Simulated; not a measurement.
# Al2Au2Sb2Pb2F2Cl2, a composed functional: a self-consistent calculation at fixed positions

Program: an electronic-structure code (development build), plane waves with its own PAW datasets. The cell is a stack of two films. It was generated, and needn't be a real material.

## Input

Lengths are in Å, energies in eV and positions fractional. Keys for the starting density, mixing and convergence are left out.

```yaml
crystal:
  lattice:
    - [4.21928, 0.046163, 0.018476]
    - [0.086047, 7.696613, -0.059005]
    - [0.039056, -0.066914, 8.85018]
  atoms:
    - { symbol: Al, position: [0.604329, 0.349505, 0.377917] }
    - { symbol: Al, position: [0.580442, 0.851342, 0.391084] }
    - { symbol: Au, position: [0.636939, 0.611697, 0.076646] }
    - { symbol: Au, position: [0.067109, 0.097027, 0.226112] }
    - { symbol: Sb, position: [0.59206, 0.101, 0.089641] }
    - { symbol: Sb, position: [0.091724, 0.612292, 0.220047] }
    - { symbol: Pb, position: [0.277582, 0.801601, 0.832877] }
    - { symbol: Pb, position: [0.762107, 0.37348, 0.647637] }
    - { symbol: F, position: [0.266867, 0.231865, 0.835133] }
    - { symbol: F, position: [0.779839, 0.949688, 0.619973] }
    - { symbol: Cl, position: [0.777713, 0.587979, 0.827355] }
    - { symbol: Cl, position: [0.268556, 0.589751, 0.620084] }
kpoints:
  mp_grid: { grid: [4, 3, 2], shift: [0.0, 0.5, 0.5] }
magnetization:
  spin_polarized: false
scf:
  occupations: { method: fermi_dirac }
  lower_state_search: "off"
hamiltonian:
  pseudopotentials: { kind: paw }
  xc: { exchange: r2scan, correlation: pbe }
basis:
  ecutwfc: 500
```

## Result

- Free energy: -68020.3785 eV per cell, -5668.3649 eV per atom (its zero depends on the PAW datasets)
- Energy extrapolated to zero smearing: -68020.3034 eV per cell
- Valence electrons: 130
- k-points at the start of the run: 12
- Spin: not polarised

Electrons near each atom are the smooth valence density's integral over a sphere (radii in Å: Al 1.40, Au 1.40, Sb 1.40, Pb 1.40, F 0.96, Cl 1.28). The spheres may overlap, only waves up to 11 Å⁻¹ are summed, and the values aren't ionic charges.

| Atom | Electrons |
|---|---|
| Al 1 | 1.86 |
| Al 2 | 1.54 |
| Au 3 | 18.24 |
| Au 4 | 18.05 |
| Sb 5 | 13.24 |
| Sb 6 | 13.30 |
| Pb 7 | 11.90 |
| Pb 8 | 12.12 |
| F 9 | 6.64 |
| F 10 | 6.65 |
| Cl 11 | 6.65 |
| Cl 12 | 6.42 |

Long-wave Fourier components of the smooth valence density, as its integral over the cell times exp(-iG·r), in electrons:

| h k l | d, Å | Re | Im |
|---|---|---|---|
| 0 0 1 | 8.849 | 24.8 | -8.31 |
| 0 1 0 | 7.694 | -6.50 | 6.77 |
| 0 1 -1 | 5.851 | 4.99 | 17.0 |
| 0 1 1 | 5.763 | -2.38 | -1.66 |
| 0 0 2 | 4.425 | -24.4 | -31.3 |
| 1 0 0 | 4.218 | 1.85 | 6.33 |
| 0 1 -2 | 3.861 | 0.43 | -1.53 |
| 0 2 0 | 3.847 | 6.79 | -36.8 |
| 1 0 1 | 3.821 | -14.2 | -12.1 |
| 0 1 2 | 3.810 | -7.60 | 7.82 |
| 1 0 -1 | 3.795 | -10.6 | 10.9 |
| 1 1 0 | 3.734 | 7.54 | -10.9 |
| 1 -1 0 | 3.665 | -0.76 | -4.67 |
| 0 2 -1 | 3.548 | 34.4 | -16.0 |

This state isn't known to be the ground state.
